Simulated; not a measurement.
# SrAg4Co2, r2SCAN with spin-orbit coupling: a self-consistent calculation at fixed positions

Program: an electronic-structure code (development build), plane waves with its own PAW datasets. The cell is a known structure type with other elements put in, then strained and with its atoms displaced. It was generated, and needn't be a real material.

## Input

Lengths are in Å, energies in eV and positions fractional. Keys for the starting density, mixing and convergence are left out.

```yaml
crystal:
  lattice:
    - [4.301931, -0.03771, 0.023883]
    - [-2.183623, 3.73598, -0.017764]
    - [0.063806, -2.489913, 7.401167]
  atoms:
    - { symbol: Sr, position: [0.003253, 0.990173, 0.994769] }
    - { symbol: Ag, position: [0.125397, 0.252737, 0.418175] }
    - { symbol: Ag, position: [0.863071, 0.724337, 0.582171] }
    - { symbol: Ag, position: [0.432896, 0.871529, 0.304447] }
    - { symbol: Ag, position: [0.57032, 0.134719, 0.692026] }
    - { symbol: Co, position: [0.237371, 0.491525, 0.752457] }
    - { symbol: Co, position: [0.742605, 0.491932, 0.230285] }
kpoints:
  mp_grid: { grid: [5, 5, 3], shift: [0.0, 0.5, 0.5] }
magnetization:
  noncollinear: true
  spin_orbit: true
scf:
  occupations: { method: fermi_dirac }
hamiltonian:
  pseudopotentials: { kind: paw_fr }
  xc: r2scan
basis:
  ecutwfc: 500
```

## Result

- Free energy: -44191.5710 eV per cell, -6313.0816 eV per atom (its zero depends on the PAW datasets)
- Energy extrapolated to zero smearing: -44191.4204 eV per cell
- Valence electrons: 120
- k-points at the start of the run: 38
- Spin: spinor wavefunctions, with every site's spin moment under 0.01 μB

Electrons near each atom are the smooth valence density's integral over a sphere (radii in Å: Sr 1.40, Ag 1.40, Co 1.39). The spheres may overlap, only waves up to 11 Å⁻¹ are summed, and the values aren't ionic charges.

| Atom | Electrons |
|---|---|
| Sr 1 | 8.15 |
| Ag 2 | 18.40 |
| Ag 3 | 18.38 |
| Ag 4 | 18.40 |
| Ag 5 | 18.43 |
| Co 6 | 16.69 |
| Co 7 | 16.59 |

Long-wave Fourier components of the smooth valence density, as its integral over the cell times exp(-iG·r), in electrons:

| h k l | d, Å | Re | Im |
|---|---|---|---|
| 0 0 1 | 7.397 | -32.1 | 0.30 |
| 0 0 2 | 3.699 | -28.7 | -3.11 |
| 1 -1 0 | 3.692 | -1.93 | -1.42 |
| 0 1 -1 | 3.667 | -6.48 | 2.18 |
| 1 0 0 | 3.650 | -0.38 | 0.87 |
| 1 -1 1 | 3.566 | -8.65 | -1.44 |
| 0 1 0 | 3.521 | -5.21 | -1.62 |
| 1 0 -1 | 3.497 | -8.26 | -1.19 |
| 0 1 -2 | 3.092 | 5.96 | -3.15 |
| 1 -1 -1 | 3.091 | 4.69 | -0.81 |
| 1 0 1 | 3.087 | 3.60 | 2.20 |
| 1 -1 2 | 2.881 | 5.35 | 0.19 |
| 0 1 1 | 2.845 | 3.77 | -0.57 |
| 1 0 -2 | 2.828 | 3.90 | -0.79 |

A later search on this cell and these settings reached a state 182 meV per atom lower, so the state above isn't the ground state.
